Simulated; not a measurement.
# NaCrSe2, ωPBEh: a self-consistent calculation at fixed positions

Program: an electronic-structure code (development build), plane waves with its own PAW datasets. The cell matches entry 9012111 of the Crystallography Open Database, at 1.047 times its volume per atom.

## Input

Lengths are in Å, energies in eV and positions fractional. Keys for the starting density, mixing and convergence are left out.

```yaml
crystal:
  lattice:
    - [1.8948211, 1.09397323, 6.90312319]
    - [-1.8948211, 1.09397323, 6.90312319]
    - [0.0, -2.18794646, 6.90312319]
  atoms:
    - { symbol: Na, position: [0.5, 0.5, 0.5] }
    - { symbol: Cr, position: [0.0, 0.0, 0.0], spin: 3.0 }
    - { symbol: Se, position: [0.2656, 0.2656, 0.2656] }
    - { symbol: Se, position: [0.7344, 0.7344, 0.7344] }
kpoints:
  mp_grid: { grid: [6, 6, 6], shift: [0, 0, 0] }
magnetization:
  spin_polarized: true
scf:
  occupations: { method: fermi_dirac }
hamiltonian:
  pseudopotentials: { kind: paw }
  xc: wpbeh
basis:
  ecutwfc: 420
```

## Result

- Free energy: -15809.1500 eV per cell, -3952.2875 eV per atom (its zero depends on the PAW datasets)
- Energy extrapolated to zero smearing: -15809.1500 eV per cell
- Valence electrons: 55
- k-points at the start of the run: 32
- Spin: collinear
- Total spin moment of the cell: about 3.0 μB

Electrons near each atom are the smooth valence density's integral over a sphere (radii in Å: Na 1.40, Cr 1.40, Se 1.40). The spheres may overlap, only waves up to 11 Å⁻¹ are summed, and the values aren't ionic charges. The spin moments are the program's own, from other spheres that don't overlap.

| Atom | Electrons | Spin moment, μB |
|---|---|---|
| Na 1 | 8.25 | -0.01 |
| Cr 2 | 13.06 | 3.09 |
| Se 3 | 15.16 | -0.13 |
| Se 4 | 15.16 | -0.13 |

Long-wave Fourier components of the smooth valence density, as its integral over the cell times exp(-iG·r), in electrons:

| h k l | d, Å | Re | Im |
|---|---|---|---|
| 1 1 1 | 6.903 | 13.0 | 0.00 |
| 2 2 2 | 3.452 | -2.71 | 0.00 |
| 0 0 1 | 3.241 | 0.67 | 0.00 |
| 1 0 0 | 3.241 | 0.67 | 0.00 |
| 0 1 0 | 3.241 | 0.67 | 0.00 |
| 1 1 0 | 3.128 | -5.73 | 0.00 |
| 0 1 1 | 3.128 | -5.73 | 0.00 |
| 1 0 1 | 3.128 | -5.73 | 0.00 |
| 1 1 2 | 2.772 | 34.3 | 0.00 |
| 2 1 1 | 2.772 | 34.3 | 0.00 |
| 1 2 1 | 2.772 | 34.3 | 0.00 |
| 2 1 2 | 2.572 | -7.06 | 0.00 |
| 1 2 2 | 2.572 | -7.06 | 0.00 |
| 2 2 1 | 2.572 | -7.06 | 0.00 |

This state isn't known to be the ground state.
